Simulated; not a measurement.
# NiMn, PBE: a self-consistent calculation at fixed positions

Program: an electronic-structure code (development build), plane waves with its own PAW datasets. The cell is a known structure type with other elements put in, at an estimated volume, with no exact symmetry. It was generated, and needn't be a real material.

## Input

Lengths are in Å, energies in eV and positions fractional. Keys for the starting density, mixing and convergence are left out.

```yaml
crystal:
  lattice:
    - [2.58465941, 0.11734524, -0.05978817]
    - [-1.31141625, 2.22115739, 0.0323902]
    - [-0.09325331, -0.14090062, 4.0020965]
  atoms:
    - { symbol: Ni, position: [0.345366313, 0.646202437, 0.270014765], spin: 1.92, spin_axis: [0.0, 0.0, 1.0] }
    - { symbol: Mn, position: [0.66121304, 0.331306577, 0.769788961], spin: 4.31, spin_axis: [1.0, 0.0, 0.0] }
kpoints:
  mp_grid: { grid: [8, 8, 5], shift: [0.0, 0.0, 0.0] }
magnetization:
  noncollinear: true
  spin_orbit: false
scf:
  occupations: { method: fermi_dirac }
hamiltonian:
  pseudopotentials: { kind: paw }
  xc: pbe
basis:
  ecutwfc: 420
```

## Result

The moments were held by a constraint that the input above leaves out: spin_locking {"lock_directions": true}.

- Free energy: -9738.2210 eV per cell, -4869.1105 eV per atom (its zero depends on the PAW datasets)
- Energy extrapolated to zero smearing: -9738.1596 eV per cell
- Valence electrons: 33
- k-points at the start of the run: 162
- Spin: spinor wavefunctions
- Total spin moment of the cell: about (1.3, 0.0, 0.0) μB

Electrons near each atom are the smooth valence density's integral over a sphere (radii in Å: Ni 1.38, Mn 1.40). The spheres may overlap, only waves up to 11 Å⁻¹ are summed, and the values aren't ionic charges. The spin moments are the program's own, under a smooth weight round each atom that overlaps its neighbours', so an atom can show some of a neighbour's spin and they needn't add up to the total.

| Atom | Electrons | Spin moment (x, y, z), μB |
|---|---|---|
| Ni 1 | 17.89 | 0.03, 0.00, 0.00 |
| Mn 2 | 14.81 | 1.24, 0.00, 0.00 |

Long-wave Fourier components of the smooth valence density, as the integral over the cell of the density times exp(-iG·r), in electrons:

| h k l | d, Å | Re | Im |
|---|---|---|---|
| 0 0 1 | 3.999 | -0.42 | -3.15 |
| 1 0 0 | 2.282 | -11.0 | -2.38 |
| 0 1 0 | 2.277 | -11.1 | 1.83 |
| 1 -1 0 | 2.214 | -7.48 | 3.54 |
| 1 0 -1 | 2.033 | 15.3 | -0.06 |
| 0 1 -1 | 2.007 | -14.3 | -4.53 |
| 0 0 2 | 2.000 | -17.3 | 4.43 |
| 1 -1 -1 | 1.957 | -16.0 | -1.73 |
| 0 1 1 | 1.952 | 14.6 | 0.83 |
| 1 0 1 | 1.935 | -14.1 | 3.70 |
| 1 -1 1 | 1.917 | 15.6 | -2.22 |
| 1 0 -2 | 1.549 | 6.69 | 3.84 |
| 0 1 -2 | 1.527 | 7.64 | 0.23 |
| 1 -1 -2 | 1.502 | 5.55 | -1.54 |
